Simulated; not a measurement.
# Cs2Cr2Cl6, r2SCAN +U: a self-consistent calculation at fixed positions

Program: an electronic-structure code (development build), plane waves with its own PAW datasets. The cell is strained, with displaced atoms. It was generated, and needn't be a real material.

## Input

Lengths are in Å, energies in eV and positions fractional. Keys for the starting density, mixing and convergence are left out.

```yaml
crystal:
  lattice:
    - [3.39681, 6.220876, -0.143785]
    - [-4.082145, 6.616554, -0.073533]
    - [-0.06026, -0.107624, 6.183402]
  atoms:
    - { symbol: Cs, position: [0.340378, 0.330302, 0.755282], spin: 0.0 }
    - { symbol: Cs, position: [0.653665, 0.679103, 0.265798], spin: 0.0 }
    - { symbol: Cr, position: [0.993566, 0.995929, 0.992405], spin: 3.0 }
    - { symbol: Cr, position: [0.004783, 0.995321, 0.505422], spin: 3.0 }
    - { symbol: Cl, position: [0.168525, 0.666264, 0.272745], spin: 0.0 }
    - { symbol: Cl, position: [0.328523, 0.842762, 0.788863], spin: 0.0 }
    - { symbol: Cl, position: [0.157794, 0.156627, 0.288599], spin: 0.0 }
    - { symbol: Cl, position: [0.837152, 0.315925, 0.770598], spin: 0.0 }
    - { symbol: Cl, position: [0.675421, 0.163013, 0.275627], spin: 0.0 }
    - { symbol: Cl, position: [0.848536, 0.845516, 0.780853], spin: 0.0 }
kpoints:
  mp_grid: { grid: [3, 3, 3], shift: [0.0, 0.5, 0.5] }
magnetization:
  spin_polarized: true
scf:
  occupations: { method: cold, width: 0.0764 }
hamiltonian:
  pseudopotentials: { kind: paw }
  xc: r2scan
  hubbard:
    projectors: all-electron-ortho-atomic
    sites: [{ species: Cr, l: d, u_eff: 2.59 }]
    double_counting: amf
basis:
  ecutwfc: 500
```

## Result

- Free energy: -24657.9977 eV per cell, -2465.7998 eV per atom (its zero depends on the PAW datasets)
- Energy extrapolated to zero smearing: -24657.9977 eV per cell
- Valence electrons: 88
- k-points at the start of the run: 14
- Spin: collinear
- Total spin moment of the cell: about 0.0 μB

Electrons near each atom are the smooth valence density's integral over a sphere (radii in Å: Cs 1.40, Cr 1.40, Cl 1.28). The spheres may overlap, only waves up to 11 Å⁻¹ are summed, and the values aren't ionic charges. The spin moments are the program's own, from other spheres that don't overlap.

| Atom | Electrons | Spin moment, μB |
|---|---|---|
| Cs 1 | 6.67 | 0.00 |
| Cs 2 | 6.67 | 0.00 |
| Cr 3 | 12.93 | -0.02 |
| Cr 4 | 12.83 | 0.02 |
| Cl 5 | 6.22 | 0.00 |
| Cl 6 | 6.25 | 0.01 |
| Cl 7 | 6.24 | 0.00 |
| Cl 8 | 6.24 | 0.00 |
| Cl 9 | 6.24 | -0.01 |
| Cl 10 | 6.29 | 0.01 |

Long-wave Fourier components of the smooth valence density, as its integral over the cell times exp(-iG·r), in electrons:

| h k l | d, Å | Re | Im |
|---|---|---|---|
| 0 1 0 | 6.754 | 26.7 | 0.36 |
| 1 1 0 | 6.389 | 26.5 | 1.06 |
| 0 0 1 | 6.180 | -0.33 | 0.97 |
| 1 0 0 | 6.154 | 24.7 | -0.22 |
| 0 1 1 | 4.561 | 1.94 | 3.10 |
| 0 1 -1 | 4.557 | -1.18 | 0.39 |
| 1 1 -1 | 4.524 | 1.56 | -0.86 |
| 1 0 -1 | 4.440 | -0.52 | 0.10 |
| 1 1 1 | 4.364 | -0.53 | 1.71 |
| 1 0 1 | 4.286 | 0.15 | 2.77 |
| 1 2 0 | 3.879 | 20.9 | -0.10 |
| 1 -1 0 | 3.723 | 20.2 | 0.45 |
| 2 1 0 | 3.538 | 19.8 | 1.79 |
| 0 2 0 | 3.377 | 4.23 | 0.95 |

This state isn't known to be the ground state.
